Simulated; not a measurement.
# Ge8, r2SCAN: a self-consistent calculation at fixed positions

Program: an electronic-structure code (development build), plane waves with its own PAW datasets. The cell is a known structure type with other elements put in, then strained and with its atoms displaced. It was generated, and needn't be a real material.

## Input

Lengths are in Å, energies in eV and positions fractional. Keys for the starting density, mixing and convergence are left out.

```yaml
crystal:
  lattice:
    - [4.944348, -0.018964, -0.018952]
    - [-0.018964, 4.844221, -0.005623]
    - [-0.018952, -0.005623, 4.90468]
  atoms:
    - { symbol: Ge, position: [0.267144, 0.023214, 0.594295] }
    - { symbol: Ge, position: [0.474965, 0.78127, 0.993889] }
    - { symbol: Ge, position: [0.749698, 0.014625, 0.537542] }
    - { symbol: Ge, position: [0.471754, 0.240753, 0.0008] }
    - { symbol: Ge, position: [0.022884, 0.529693, 0.711632] }
    - { symbol: Ge, position: [0.947065, 0.463225, 0.216835] }
    - { symbol: Ge, position: [0.97902, 0.961593, 0.052081] }
    - { symbol: Ge, position: [0.451602, 0.478008, 0.463916] }
kpoints:
  mp_grid: { grid: [4, 4, 4], shift: [0.0, 0.0, 0.5] }
magnetization:
  spin_polarized: false
scf:
  occupations: { method: cold, width: 0.2976 }
  lower_state_search: "off"
hamiltonian:
  pseudopotentials: { kind: paw }
  xc: r2scan
basis:
  ecutwfc: 500
```

## Result

- Free energy: -34414.2430 eV per cell, -4301.7804 eV per atom (its zero depends on the PAW datasets)
- Energy extrapolated to zero smearing: -34414.2335 eV per cell
- Valence electrons: 112
- k-points at the start of the run: 32
- Spin: not polarised

Electrons near each atom are the smooth valence density's integral over a sphere (radii in Å: Ge 1.40). The spheres may overlap, only waves up to 11 Å⁻¹ are summed, and the values aren't ionic charges.

| Atom | Electrons |
|---|---|
| Ge 1 | 13.41 |
| Ge 2 | 13.35 |
| Ge 3 | 13.14 |
| Ge 4 | 13.35 |
| Ge 5 | 13.19 |
| Ge 6 | 13.22 |
| Ge 7 | 13.25 |
| Ge 8 | 13.22 |

Long-wave Fourier components of the smooth valence density, as its integral over the cell times exp(-iG·r), in electrons:

| h k l | d, Å | Re | Im |
|---|---|---|---|
| 1 0 0 | 4.944 | -1.31 | -3.72 |
| 0 0 1 | 4.905 | 1.64 | 3.24 |
| 0 1 0 | 4.844 | 3.12 | -2.33 |
| 1 0 -1 | 3.495 | -8.51 | 2.10 |
| 1 -1 0 | 3.474 | -3.10 | -1.56 |
| 1 0 1 | 3.469 | 7.37 | -1.28 |
| 0 1 -1 | 3.450 | 7.08 | -2.51 |
| 1 1 0 | 3.447 | -4.07 | 6.05 |
| 0 1 1 | 3.442 | 0.88 | 12.1 |
| 1 -1 -1 | 2.840 | -3.61 | 0.79 |
| 1 -1 1 | 2.830 | 0.67 | -9.55 |
| 1 1 -1 | 2.829 | 1.61 | 2.44 |
| 1 1 1 | 2.811 | -3.46 | -10.8 |
| 2 0 0 | 2.472 | 29.5 | 17.4 |

This state isn't known to be the ground state.
